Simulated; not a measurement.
# Lu2I2O2, a composed functional: a self-consistent calculation at fixed positions

Program: an electronic-structure code (development build), plane waves with its own PAW datasets. The cell matches entry 2216822 of the Crystallography Open Database, at 1.027 times its volume per atom.

## Input

Lengths are in Å, energies in eV and positions fractional. Keys for the starting density, mixing and convergence are left out.

```yaml
crystal:
  lattice:
    - [3.893103, 0.0, 0.0]
    - [0.0, 3.893103, 0.0]
    - [0.0, 0.0, 9.271406]
  atoms:
    - { symbol: Lu, position: [0.75, 0.75, 0.38386] }
    - { symbol: Lu, position: [0.25, 0.25, 0.61614] }
    - { symbol: I, position: [0.25, 0.25, 0.17918] }
    - { symbol: I, position: [0.75, 0.75, 0.82082] }
    - { symbol: O, position: [0.75, 0.25, 0.5] }
    - { symbol: O, position: [0.25, 0.75, 0.5] }
kpoints:
  mp_grid: { grid: [3, 3, 1], shift: [0, 0, 0] }
magnetization:
  spin_polarized: false
scf:
  occupations: { method: fermi_dirac }
hamiltonian:
  pseudopotentials: { kind: paw }
  xc:
    exchange: hjs_pbesol
    correlation: pbesol
    exx: { coeff: 0.175, omega: 0.171 }
basis:
  ecutwfc: 420
```

## Result

The hybrid ran on the mesh above. Its free energy and density were then corrected to a 5×5×2 mesh, by adding the change that a PBEsol run showed between the two meshes.

- Free energy: -45303.8444 eV per cell, -7550.6407 eV per atom (its zero depends on the PAW datasets)
- Valence electrons: 96
- k-points at the start of the run: 3
- Spin: not polarised

Electrons near each atom are the smooth valence density's integral over a sphere (radii in Å: Lu 1.40, I 1.40, O 0.95). The spheres may overlap, only waves up to 11 Å⁻¹ are summed, and the values aren't ionic charges.

| Atom | Electrons |
|---|---|
| Lu 1 | 22.94 |
| Lu 2 | 22.94 |
| I 3 | 15.13 |
| I 4 | 15.13 |
| O 5 | 5.77 |
| O 6 | 5.77 |

Long-wave Fourier components of the smooth valence density, as its integral over the cell times exp(-iG·r), in electrons:

| h k l | d, Å | Re | Im |
|---|---|---|---|
| 0 0 1 | 9.271 | -33.3 | 0.00 |
| 0 0 2 | 4.636 | -1.29 | 0.00 |
| 0 1 1 | 3.590 | 3.95 | 0.00 |
| 0 1 -1 | 3.590 | -3.95 | 0.00 |
| 1 0 1 | 3.590 | 3.95 | 0.00 |
| 1 0 -1 | 3.590 | -3.95 | 0.00 |
| 0 0 3 | 3.091 | -9.14 | 0.00 |
| 0 1 2 | 2.981 | -49.7 | 0.00 |
| 0 1 -2 | 2.981 | 49.7 | 0.00 |
| 1 0 2 | 2.981 | -49.7 | 0.00 |
| 1 0 -2 | 2.981 | 49.7 | 0.00 |
| 1 1 0 | 2.753 | -42.6 | 0.00 |
| 1 -1 0 | 2.753 | 42.6 | 0.00 |
| 1 1 1 | 2.639 | 7.63 | 0.00 |

This state isn't known to be the ground state.
